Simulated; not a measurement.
# Ca2O6Sn2, a composed functional: a self-consistent calculation at fixed positions

Program: an electronic-structure code (development build), plane waves with its own PAW datasets. The cell matches entry 1541644 of the Crystallography Open Database, at 0.973 times its volume per atom.

## Input

Lengths are in Å, energies in eV and positions fractional. Keys for the starting density, mixing and convergence are left out.

```yaml
crystal:
  lattice:
    - [0.0, 3.908761, 3.908761]
    - [3.908761, 0.0, 3.908761]
    - [3.908761, 3.908761, 0.0]
  atoms:
    - { symbol: Ca, position: [0.0, 0.0, 0.0] }
    - { symbol: O, position: [0.0, 0.0, 0.5] }
    - { symbol: O, position: [0.5, 0.5, 0.0] }
    - { symbol: O, position: [0.5, 0.0, 0.0] }
    - { symbol: O, position: [0.0, 0.5, 0.5] }
    - { symbol: O, position: [0.5, 0.0, 0.5] }
    - { symbol: O, position: [0.0, 0.5, 0.0] }
    - { symbol: Ca, position: [0.5, 0.5, 0.5] }
    - { symbol: Sn, position: [0.25, 0.25, 0.25] }
    - { symbol: Sn, position: [0.75, 0.75, 0.75] }
kpoints:
  mp_grid: { grid: [4, 4, 4], shift: [0.0, 0.0, 0.0] }
magnetization:
  spin_polarized: false
scf:
  occupations: { method: fermi_dirac, width: 0.1255 }
  lower_state_search: "off"
hamiltonian:
  pseudopotentials: { kind: paw }
  xc:
    exchange: { pbe: { weight: 1.0, kappa: 0.775, mu: 0.1505 } }
    correlation: pbe
basis:
  ecutwfc: 420
```

## Result

- Free energy: -18900.5759 eV per cell, -1890.0576 eV per atom (its zero depends on the PAW datasets)
- Energy extrapolated to zero smearing: -18900.5759 eV per cell
- Valence electrons: 84
- k-points at the start of the run: 8
- Spin: not polarised

Electrons near each atom are the smooth valence density's integral over a sphere (radii in Å: Ca 1.40, O 0.95, Sn 1.40). The spheres may overlap, only waves up to 11 Å⁻¹ are summed, and the values aren't ionic charges.

| Atom | Electrons |
|---|---|
| Ca 1 | 8.35 |
| O 2 | 5.81 |
| O 3 | 5.81 |
| O 4 | 5.81 |
| O 5 | 5.81 |
| O 6 | 5.81 |
| O 7 | 5.81 |
| Ca 8 | 8.35 |
| Sn 9 | 13.51 |
| Sn 10 | 13.51 |

Long-wave Fourier components of the smooth valence density, as the integral over the cell of the density times exp(-iG·r), in electrons:

| h k l | d, Å | Re | Im |
|---|---|---|---|
| 1 1 0 | 3.909 | -16.2 | 0.00 |
| 0 1 1 | 3.909 | -16.2 | 0.00 |
| 1 0 1 | 3.909 | -16.2 | 0.00 |
| 1 -1 0 | 2.764 | 16.8 | 0.00 |
| 0 1 -1 | 2.764 | 16.8 | 0.00 |
| 1 0 -1 | 2.764 | 16.8 | 0.00 |
| 1 2 1 | 2.764 | 16.8 | 0.00 |
| 2 1 1 | 2.764 | 16.8 | 0.00 |
| 1 1 2 | 2.764 | 16.8 | 0.00 |
| 0 2 0 | 2.257 | 17.4 | 0.00 |
| 2 0 0 | 2.257 | 17.4 | 0.00 |
| 0 0 2 | 2.257 | 17.4 | 0.00 |
| 2 2 2 | 2.257 | 17.4 | 0.00 |
| 2 2 0 | 1.954 | 34.9 | 0.00 |

This state isn't known to be the ground state.
